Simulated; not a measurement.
# Li2Cr4N8, PBEsol +U: a self-consistent calculation at fixed positions

Program: an electronic-structure code (development build), plane waves with its own PAW datasets. The cell is a known structure type with other elements put in, at an estimated volume. It was generated, and needn't be a real material.

## Input

Lengths are in Å, energies in eV and positions fractional. Keys for the starting density, mixing and convergence are left out.

```yaml
crystal:
  lattice:
    - [0.0, 4.12722283, 4.12722283]
    - [4.12722283, 0.0, 4.12722283]
    - [4.12722283, 4.12722283, 0.0]
  atoms:
    - { symbol: Li, position: [0.0, 0.0, 0.0], spin: 0.0 }
    - { symbol: Li, position: [0.25, 0.25, 0.25], spin: 0.0 }
    - { symbol: Cr, position: [0.625, 0.625, 0.625], spin: 3.0 }
    - { symbol: Cr, position: [0.125, 0.625, 0.625], spin: 3.0 }
    - { symbol: Cr, position: [0.625, 0.625, 0.125], spin: 3.0 }
    - { symbol: Cr, position: [0.625, 0.125, 0.625], spin: 3.0 }
    - { symbol: "N", position: [0.3876, 0.3876, 0.3876], spin: 0.0 }
    - { symbol: "N", position: [0.4128, 0.8624, 0.8624], spin: 0.0 }
    - { symbol: "N", position: [0.3876, 0.3876, 0.8372], spin: 0.0 }
    - { symbol: "N", position: [0.8624, 0.4128, 0.8624], spin: 0.0 }
    - { symbol: "N", position: [0.8372, 0.3876, 0.3876], spin: 0.0 }
    - { symbol: "N", position: [0.8624, 0.8624, 0.8624], spin: 0.0 }
    - { symbol: "N", position: [0.3876, 0.8372, 0.3876], spin: 0.0 }
    - { symbol: "N", position: [0.8624, 0.8624, 0.4128], spin: 0.0 }
kpoints:
  mp_grid: { grid: [4, 4, 4], shift: [0.0, 0.0, 0.0] }
magnetization:
  spin_polarized: true
scf:
  occupations: { method: fermi_dirac, width: 0.0682 }
  lower_state_search: "off"
hamiltonian:
  pseudopotentials: { kind: paw }
  xc: pbesol
  hubbard:
    projectors: all-electron-ortho-atomic
    sites: [{ species: Cr, l: d, u_eff: 1.95 }]
basis:
  ecutwfc: 420
```

## Result

- Free energy: -16822.3461 eV per cell, -1201.5961 eV per atom (its zero depends on the PAW datasets)
- Energy extrapolated to zero smearing: -16822.2786 eV per cell
- Valence electrons: 102
- k-points at the start of the run: 8
- Spin: collinear
- Total spin moment of the cell: about 2.1 μB

Electrons near each atom are the smooth valence density's integral over a sphere (radii in Å: Li 1.40, Cr 1.40, N 1.02). The spheres may overlap, only waves up to 11 Å⁻¹ are summed, and the values aren't ionic charges. The spin moments are the program's own, from other spheres that don't overlap.

| Atom | Electrons | Spin moment, μB |
|---|---|---|
| Li 1 | 3.65 | -0.02 |
| Li 2 | 3.65 | -0.02 |
| Cr 3 | 14.53 | 1.42 |
| Cr 4 | 14.53 | 1.42 |
| Cr 5 | 14.53 | 1.42 |
| Cr 6 | 14.53 | 1.42 |
| N 7 | 4.80 | -0.48 |
| N 8 | 4.80 | -0.48 |
| N 9 | 4.80 | -0.48 |
| N 10 | 4.80 | -0.48 |
| N 11 | 4.80 | -0.48 |
| N 12 | 4.80 | -0.48 |
| N 13 | 4.80 | -0.48 |
| N 14 | 4.80 | -0.48 |

Long-wave Fourier components of the smooth valence density, as its integral over the cell times exp(-iG·r), in electrons:

| h k l | d, Å | Re | Im |
|---|---|---|---|
| 0 0 1 | 4.766 | -16.8 | 16.8 |
| 0 1 0 | 4.766 | -16.8 | 16.8 |
| 1 0 0 | 4.766 | -16.8 | 16.8 |
| 1 1 1 | 4.766 | -16.8 | -16.8 |
| 1 2 1 | 2.918 | 4.34 | 0.00 |
| 2 1 1 | 2.918 | 4.34 | 0.00 |
| 0 1 -1 | 2.918 | 4.34 | 0.00 |
| 1 0 -1 | 2.918 | 4.34 | 0.00 |
| 1 1 2 | 2.918 | 4.34 | 0.00 |
| 1 -1 0 | 2.918 | 4.34 | 0.00 |
| 0 1 2 | 2.489 | 12.4 | 12.4 |
| 0 2 1 | 2.489 | 12.4 | 12.4 |
| 1 0 2 | 2.489 | 12.4 | 12.4 |
| 1 2 2 | 2.489 | 12.4 | -12.4 |

This state isn't known to be the ground state.
